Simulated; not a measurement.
# S8Tl4Ag2F2, PBE: a self-consistent calculation at fixed positions

Program: an electronic-structure code (development build), plane waves with its own PAW datasets. The cell is a known structure type with other elements put in, then strained and with its atoms displaced. It was generated, and needn't be a real material.

## Input

Lengths are in Å, energies in eV and positions fractional. Keys for the starting density, mixing and convergence are left out.

```yaml
crystal:
  lattice:
    - [6.453167, 0.035947, -0.079483]
    - [0.037116, 6.639033, -0.072662]
    - [-0.727977, -0.103363, 9.063349]
  atoms:
    - { symbol: S, position: [0.882391, 0.49709, 0.229495] }
    - { symbol: S, position: [0.121988, 0.986991, 0.774854] }
    - { symbol: S, position: [0.123119, 0.49647, 0.772845] }
    - { symbol: S, position: [0.867453, 0.994939, 0.219549] }
    - { symbol: Tl, position: [0.446806, 0.251806, 0.165686] }
    - { symbol: Tl, position: [0.549064, 0.74345, 0.852948] }
    - { symbol: S, position: [0.31874, 0.250193, 0.513127] }
    - { symbol: S, position: [0.710442, 0.749682, 0.483666] }
    - { symbol: Ag, position: [0.972865, 0.501557, 0.009003] }
    - { symbol: Ag, position: [0.992364, 0.016062, 0.98173] }
    - { symbol: F, position: [0.295027, 0.268079, 0.727351] }
    - { symbol: F, position: [0.726072, 0.761124, 0.278555] }
    - { symbol: Tl, position: [0.782361, 0.230618, 0.541118] }
    - { symbol: Tl, position: [0.214141, 0.744795, 0.463819] }
    - { symbol: S, position: [0.585306, 0.239313, 0.846062] }
    - { symbol: S, position: [0.419947, 0.734562, 0.148907] }
kpoints:
  mp_grid: { grid: [3, 3, 2], shift: [0.0, 0.0, 0.0] }
magnetization:
  spin_polarized: false
scf:
  occupations: { method: gaussian, width: 0.0469 }
  lower_state_search: "off"
hamiltonian:
  pseudopotentials: { kind: paw }
  xc: pbe
basis:
  ecutwfc: 420
```

## Result

- Free energy: -69778.3330 eV per cell, -4361.1458 eV per atom (its zero depends on the PAW datasets)
- Energy extrapolated to zero smearing: -69778.3265 eV per cell
- Valence electrons: 152
- k-points at the start of the run: 10
- Spin: not polarised

Electrons near each atom are the smooth valence density's integral over a sphere (radii in Å: S 1.32, Tl 1.40, Ag 1.40, F 0.96). The spheres may overlap, only waves up to 11 Å⁻¹ are summed, and the values aren't ionic charges.

| Atom | Electrons |
|---|---|
| S 1 | 5.29 |
| S 2 | 5.27 |
| S 3 | 5.16 |
| S 4 | 5.21 |
| Tl 5 | 11.10 |
| Tl 6 | 11.12 |
| S 7 | 5.04 |
| S 8 | 5.11 |
| Ag 9 | 18.20 |
| Ag 10 | 18.23 |
| F 11 | 6.64 |
| F 12 | 6.67 |
| Tl 13 | 11.11 |
| Tl 14 | 11.11 |
| S 15 | 5.01 |
| S 16 | 5.00 |

Long-wave Fourier components of the smooth valence density, as its integral over the cell times exp(-iG·r), in electrons:

| h k l | d, Å | Re | Im |
|---|---|---|---|
| 0 0 1 | 9.052 | 22.6 | 0.69 |
| 0 1 0 | 6.638 | -0.13 | -1.12 |
| 1 0 0 | 6.426 | 17.2 | 4.20 |
| 1 0 -1 | 5.484 | 6.40 | 2.57 |
| 0 1 -1 | 5.409 | -9.64 | -3.17 |
| 0 1 1 | 5.298 | 7.46 | 1.87 |
| 1 0 1 | 5.026 | 29.3 | 4.09 |
| 1 1 0 | 4.638 | -1.75 | 1.51 |
| 1 -1 0 | 4.596 | 3.29 | 0.78 |
| 0 0 2 | 4.526 | 18.5 | 2.46 |
| 1 1 -1 | 4.272 | -15.4 | -10.6 |
| 1 -1 -1 | 4.184 | 16.6 | -1.50 |
| 1 -1 1 | 4.016 | 1.93 | 1.97 |
| 1 1 1 | 3.997 | -1.80 | -2.12 |

This state isn't known to be the ground state.
